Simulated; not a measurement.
# Cu4LaZn, PBE: a self-consistent calculation at fixed positions

Program: an electronic-structure code (development build), plane waves with its own PAW datasets. The cell is a known structure type with other elements put in, then strained and with its atoms displaced. It was generated, and needn't be a real material.

## Input

Lengths are in Å, energies in eV and positions fractional. Keys for the starting density, mixing and convergence are left out.

```yaml
crystal:
  lattice:
    - [0.097156, 3.570636, 3.632232]
    - [3.78123, -0.068206, 3.797593]
    - [3.767515, 3.722283, -0.054491]
  atoms:
    - { symbol: Cu, position: [0.633678, 0.659503, 0.588916] }
    - { symbol: Cu, position: [0.103231, 0.625331, 0.640487] }
    - { symbol: Cu, position: [0.645746, 0.577792, 0.121658] }
    - { symbol: Cu, position: [0.617245, 0.128742, 0.627603] }
    - { symbol: La, position: [0.979628, 0.983515, 0.011484] }
    - { symbol: Zn, position: [0.239464, 0.291581, 0.234077] }
kpoints:
  mp_grid: { grid: [4, 4, 4], shift: [0.5, 0.0, 0.5] }
magnetization:
  spin_polarized: false
scf:
  occupations: { method: fermi_dirac }
  lower_state_search: "off"
hamiltonian:
  pseudopotentials: { kind: paw }
  xc: pbe
basis:
  ecutwfc: 420
```

## Result

- Free energy: -36070.4792 eV per cell, -6011.7465 eV per atom (its zero depends on the PAW datasets)
- Energy extrapolated to zero smearing: -36070.4313 eV per cell
- Valence electrons: 99
- k-points at the start of the run: 32
- Spin: not polarised

Electrons near each atom are the smooth valence density's integral over a sphere (radii in Å: Cu 1.40, La 1.40, Zn 1.40). The spheres may overlap, only waves up to 11 Å⁻¹ are summed, and the values aren't ionic charges.

| Atom | Electrons |
|---|---|
| Cu 1 | 18.53 |
| Cu 2 | 18.55 |
| Cu 3 | 18.51 |
| Cu 4 | 18.50 |
| La 5 | 8.34 |
| Zn 6 | 11.10 |

Long-wave Fourier components of the smooth valence density, as its integral over the cell times exp(-iG·r), in electrons:

| h k l | d, Å | Re | Im |
|---|---|---|---|
| 0 1 0 | 4.383 | -19.9 | 12.6 |
| 0 0 1 | 4.364 | -16.7 | 11.7 |
| 1 1 1 | 4.278 | -12.7 | -15.5 |
| 1 0 0 | 4.131 | -13.2 | 17.3 |
| 1 1 0 | 3.736 | -8.04 | 3.75 |
| 0 1 1 | 3.724 | -9.55 | 0.93 |
| 1 0 1 | 3.675 | 0.50 | -1.10 |
| 0 1 -1 | 2.702 | 9.71 | -10.5 |
| 1 2 1 | 2.679 | 9.32 | 8.72 |
| 1 1 2 | 2.647 | 11.4 | -5.93 |
| 1 0 -1 | 2.598 | 10.6 | -3.67 |
| 1 -1 0 | 2.585 | 9.03 | -3.72 |
| 2 1 1 | 2.545 | 10.6 | 1.13 |
| 1 2 0 | 2.301 | 22.5 | 21.6 |

This state isn't known to be the ground state.
